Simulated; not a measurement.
# Sn4Hf4, PBE: a self-consistent calculation at fixed positions

Program: an electronic-structure code (development build), plane waves with its own PAW datasets. The cell matches entry 2310242 of the Crystallography Open Database, at 1.045 times its volume per atom.

## Input

Lengths are in Å, energies in eV and positions fractional. Keys for the starting density, mixing and convergence are left out.

```yaml
crystal:
  lattice:
    - [5.675913, 0.0, 0.0]
    - [0.0, 5.675913, 0.0]
    - [0.0, 0.0, 5.675913]
  atoms:
    - { symbol: Sn, position: [0.845, 0.845, 0.845] }
    - { symbol: Sn, position: [0.655, 0.155, 0.345] }
    - { symbol: Sn, position: [0.345, 0.655, 0.155] }
    - { symbol: Sn, position: [0.155, 0.345, 0.655] }
    - { symbol: Hf, position: [0.155, 0.155, 0.155] }
    - { symbol: Hf, position: [0.345, 0.845, 0.655] }
    - { symbol: Hf, position: [0.655, 0.345, 0.845] }
    - { symbol: Hf, position: [0.845, 0.655, 0.345] }
kpoints:
  mp_grid: { grid: [3, 3, 3], shift: [0.5, 0.5, 0.5] }
magnetization:
  spin_polarized: false
scf:
  occupations: { method: fermi_dirac }
  lower_state_search: "off"
hamiltonian:
  pseudopotentials: { kind: paw }
  xc: pbe
basis:
  ecutwfc: 420
```

## Result

- Free energy: -86984.3239 eV per cell, -10873.0405 eV per atom (its zero depends on the PAW datasets)
- Energy extrapolated to zero smearing: -86984.1923 eV per cell
- Valence electrons: 160
- k-points at the start of the run: 4
- Spin: not polarised

Electrons near each atom are the smooth valence density's integral over a sphere (radii in Å: Sn 1.40, Hf 1.40). The spheres may overlap, only waves up to 11 Å⁻¹ are summed, and the values aren't ionic charges.

| Atom | Electrons |
|---|---|
| Sn 1 | 12.41 |
| Sn 2 | 12.41 |
| Sn 3 | 12.41 |
| Sn 4 | 12.41 |
| Hf 5 | 23.87 |
| Hf 6 | 23.87 |
| Hf 7 | 23.87 |
| Hf 8 | 23.87 |

Long-wave Fourier components of the smooth valence density, as its integral over the cell times exp(-iG·r), in electrons:

| h k l | d, Å | Re | Im |
|---|---|---|---|
| 0 1 1 | 4.013 | 0.00 | -19.1 |
| 0 1 -1 | 4.013 | 0.00 | -19.1 |
| 1 0 1 | 4.013 | 0.00 | -19.1 |
| 1 0 -1 | 4.013 | 0.00 | 19.1 |
| 1 1 0 | 4.013 | 0.00 | -19.1 |
| 1 -1 0 | 4.013 | 0.00 | -19.1 |
| 1 1 1 | 3.277 | 19.2 | 21.5 |
| 1 1 -1 | 3.277 | 19.2 | -21.5 |
| 1 -1 1 | 3.277 | 19.2 | -21.5 |
| 1 -1 -1 | 3.277 | 19.2 | 21.5 |
| 0 0 2 | 2.838 | -35.9 | 0.00 |
| 0 2 0 | 2.838 | -35.9 | 0.00 |
| 2 0 0 | 2.838 | -35.9 | 0.00 |
| 0 1 2 | 2.538 | 0.00 | -17.4 |

This state isn't known to be the ground state.
